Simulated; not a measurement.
# Sn2H12K4O12, a composed functional: a self-consistent calculation at fixed positions

Program: an electronic-structure code (development build), plane waves with its own PAW datasets. The cell is a slab in vacuum. It was generated, and needn't be a real material.

## Input

Lengths are in Å, energies in eV and positions fractional. Keys for the starting density, mixing and convergence are left out.

```yaml
crystal:
  lattice:
    - [5.715308, 0.0, 0.0]
    - [1.984224, 5.380269, 0.0]
    - [0.0, 0.0, 19.769541]
  atoms:
    - { symbol: Sn, position: [0.021339, 0.020995, 0.02291] }
    - { symbol: Sn, position: [0.277399, 0.276988, 0.288084] }
    - { symbol: H, position: [0.445042, 0.878515, 0.085476] }
    - { symbol: H, position: [0.698616, 0.134476, 0.352561] }
    - { symbol: H, position: [0.464192, 0.585159, 0.236573] }
    - { symbol: H, position: [0.723451, 0.848329, 0.500387] }
    - { symbol: H, position: [0.909669, 0.363039, 0.1173] }
    - { symbol: H, position: [0.171221, 0.613254, 0.383661] }
    - { symbol: H, position: [0.859518, 0.421375, 0.225485] }
    - { symbol: H, position: [0.123586, 0.675146, 0.491242] }
    - { symbol: H, position: [0.83779, 0.715479, 0.079411] }
    - { symbol: H, position: [0.103574, 0.969363, 0.342309] }
    - { symbol: H, position: [0.389883, 0.942028, 0.196202] }
    - { symbol: H, position: [0.660117, 0.20253, 0.457069] }
    - { symbol: K, position: [0.385894, 0.381669, 0.099797] }
    - { symbol: K, position: [0.640193, 0.637815, 0.365452] }
    - { symbol: K, position: [0.918599, 0.912986, 0.210896] }
    - { symbol: K, position: [0.178825, 0.182811, 0.478205] }
    - { symbol: O, position: [0.278027, 0.89552, 0.100319] }
    - { symbol: O, position: [0.541275, 0.152532, 0.36623] }
    - { symbol: O, position: [0.524541, 0.407421, 0.236117] }
    - { symbol: O, position: [0.784129, 0.654496, 0.501131] }
    - { symbol: O, position: [0.86955, 0.373305, 0.070956] }
    - { symbol: O, position: [0.134686, 0.615597, 0.335834] }
    - { symbol: O, position: [0.03402, 0.397803, 0.210443] }
    - { symbol: O, position: [0.290166, 0.662736, 0.476024] }
    - { symbol: O, position: [0.786303, 0.890767, 0.075898] }
    - { symbol: O, position: [0.038858, 0.15094, 0.34289] }
    - { symbol: O, position: [0.438692, 0.936331, 0.241833] }
    - { symbol: O, position: [0.695178, 0.196735, 0.50413] }
kpoints:
  mp_grid: { grid: [4, 4, 1], shift: [0.0, 0.0, 0.0] }
magnetization:
  spin_polarized: false
scf:
  occupations: { method: fermi_dirac }
  lower_state_search: "off"
hamiltonian:
  pseudopotentials: { kind: paw }
  xc: { exchange: r2scan, correlation: pbe }
basis:
  ecutwfc: 500
```

## Result

- Free energy: -25265.8216 eV per cell, -842.1941 eV per atom (its zero depends on the PAW datasets)
- Energy extrapolated to zero smearing: -25265.6734 eV per cell
- Valence electrons: 148
- k-points at the start of the run: 10
- Spin: not polarised

Electrons near each atom are the smooth valence density's integral over a sphere (radii in Å: Sn 1.40, H 0.66, K 1.40, O 0.95). The spheres may overlap, only waves up to 11 Å⁻¹ are summed, and the values aren't ionic charges.

| Atom | Electrons |
|---|---|
| Sn 1 | 12.35 |
| Sn 2 | 12.66 |
| H 3 | 1.05 |
| H 4 | 1.23 |
| H 5 | 1.09 |
| H 6 | 0.89 |
| H 7 | 1.14 |
| H 8 | 1.06 |
| H 9 | 0.97 |
| H 10 | 1.04 |
| H 11 | 1.11 |
| H 12 | 1.04 |
| H 13 | 1.14 |
| H 14 | 1.12 |
| K 15 | 7.83 |
| K 16 | 7.84 |
| K 17 | 7.84 |
| K 18 | 7.83 |
| O 19 | 5.89 |
| O 20 | 5.95 |
| O 21 | 5.91 |
| O 22 | 5.57 |
| O 23 | 5.90 |
| O 24 | 5.91 |
| O 25 | 5.89 |
| O 26 | 5.66 |
| O 27 | 5.93 |
| O 28 | 5.90 |
| O 29 | 5.93 |
| O 30 | 5.65 |

Long-wave Fourier components of the smooth valence density, as its integral over the cell times exp(-iG·r), in electrons:

| h k l | d, Å | Re | Im |
|---|---|---|---|
| 0 0 1 | 19.770 | -7.22 | -85.7 |
| 0 0 2 | 9.885 | 7.53 | -0.97 |
| 0 0 3 | 6.590 | 2.27 | -15.0 |
| 0 1 0 | 5.380 | 7.66 | -15.7 |
| 1 0 0 | 5.362 | 9.38 | -10.6 |
| 0 1 1 | 5.191 | 1.48 | 2.43 |
| 0 1 -1 | 5.191 | 25.5 | 1.57 |
| 1 0 1 | 5.175 | 0.75 | 1.95 |
| 1 0 -1 | 5.175 | 26.1 | 0.54 |
| 0 0 4 | 4.942 | 22.1 | -24.8 |
| 0 1 2 | 4.726 | 14.0 | 1.22 |
| 0 1 -2 | 4.726 | 6.05 | 11.9 |
| 1 0 2 | 4.713 | 18.2 | 5.56 |
| 1 0 -2 | 4.713 | 6.19 | 18.2 |

This state isn't known to be the ground state.
